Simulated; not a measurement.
# VNSrFeO2, a composed functional: a self-consistent calculation at fixed positions

Program: an electronic-structure code (development build), plane waves with its own PAW datasets. The cell is a stack of two films. It was generated, and needn't be a real material.

## Input

Lengths are in Å, energies in eV and positions fractional. Keys for the starting density, mixing and convergence are left out.

```yaml
crystal:
  lattice:
    - [3.547727, -0.012496, -0.005773]
    - [0.760677, -3.062791, 0.01519]
    - [-0.013265, -0.043409, 8.154558]
  atoms:
    - { symbol: V, position: [0.689656, 0.061086, 0.065872], spin: 2.0 }
    - { symbol: "N", position: [0.304125, 0.804547, 0.154153] }
    - { symbol: Sr, position: [0.997233, 0.102316, 0.432644] }
    - { symbol: Fe, position: [0.471532, 0.557535, 0.774581], spin: 4.0 }
    - { symbol: O, position: [0.965137, 0.558276, 0.768834] }
    - { symbol: O, position: [0.490265, 0.611778, 0.437554] }
kpoints:
  mp_grid: { grid: [5, 6, 3], shift: [0.0, 0.5, 0.0] }
magnetization:
  spin_polarized: true
scf:
  occupations: { method: gaussian, width: 0.1294 }
hamiltonian:
  pseudopotentials: { kind: paw }
  xc: { exchange: r2scan, correlation: pbe }
basis:
  ecutwfc: 500
```

## Result

- Free energy: -12478.2765 eV per cell, -2079.7128 eV per atom (its zero depends on the PAW datasets)
- Energy extrapolated to zero smearing: -12478.2653 eV per cell
- Valence electrons: 56
- k-points at the start of the run: 45
- Spin: collinear
- Total spin moment of the cell: about 2.0 μB

Electrons near each atom are the smooth valence density's integral over a sphere (radii in Å: V 1.40, N 1.02, Sr 1.40, Fe 1.40, O 0.95). The spheres may overlap, only waves up to 11 Å⁻¹ are summed, and the values aren't ionic charges. The spin moments are the program's own, from other spheres that don't overlap.

| Atom | Electrons | Spin moment, μB |
|---|---|---|
| V 1 | 12.05 | -1.64 |
| N 2 | 4.71 | 0.47 |
| Sr 3 | 8.50 | 0.03 |
| Fe 4 | 16.09 | 2.90 |
| O 5 | 5.79 | 0.15 |
| O 6 | 5.75 | 0.34 |

Long-wave Fourier components of the smooth valence density, as its integral over the cell times exp(-iG·r), in electrons:

| h k l | d, Å | Re | Im |
|---|---|---|---|
| 0 0 1 | 8.154 | 3.32 | 6.02 |
| 0 0 2 | 4.077 | -4.24 | 2.56 |
| 1 0 0 | 3.440 | -11.4 | 3.45 |
| 1 0 -1 | 3.176 | -6.38 | 10.0 |
| 1 0 1 | 3.163 | -3.72 | 0.58 |
| 0 1 0 | 3.060 | -5.67 | 5.95 |
| 0 1 1 | 2.875 | 1.30 | -18.7 |
| 0 1 -1 | 2.855 | 9.31 | 17.8 |
| 0 0 3 | 2.718 | -9.80 | -29.4 |
| 1 0 -2 | 2.637 | 1.02 | 5.71 |
| 1 1 0 | 2.627 | 15.1 | -0.50 |
| 1 0 2 | 2.622 | 6.90 | 7.22 |
| 1 1 1 | 2.504 | -2.45 | 11.2 |
| 1 1 -1 | 2.497 | -4.17 | 7.73 |

This state isn't known to be the ground state.
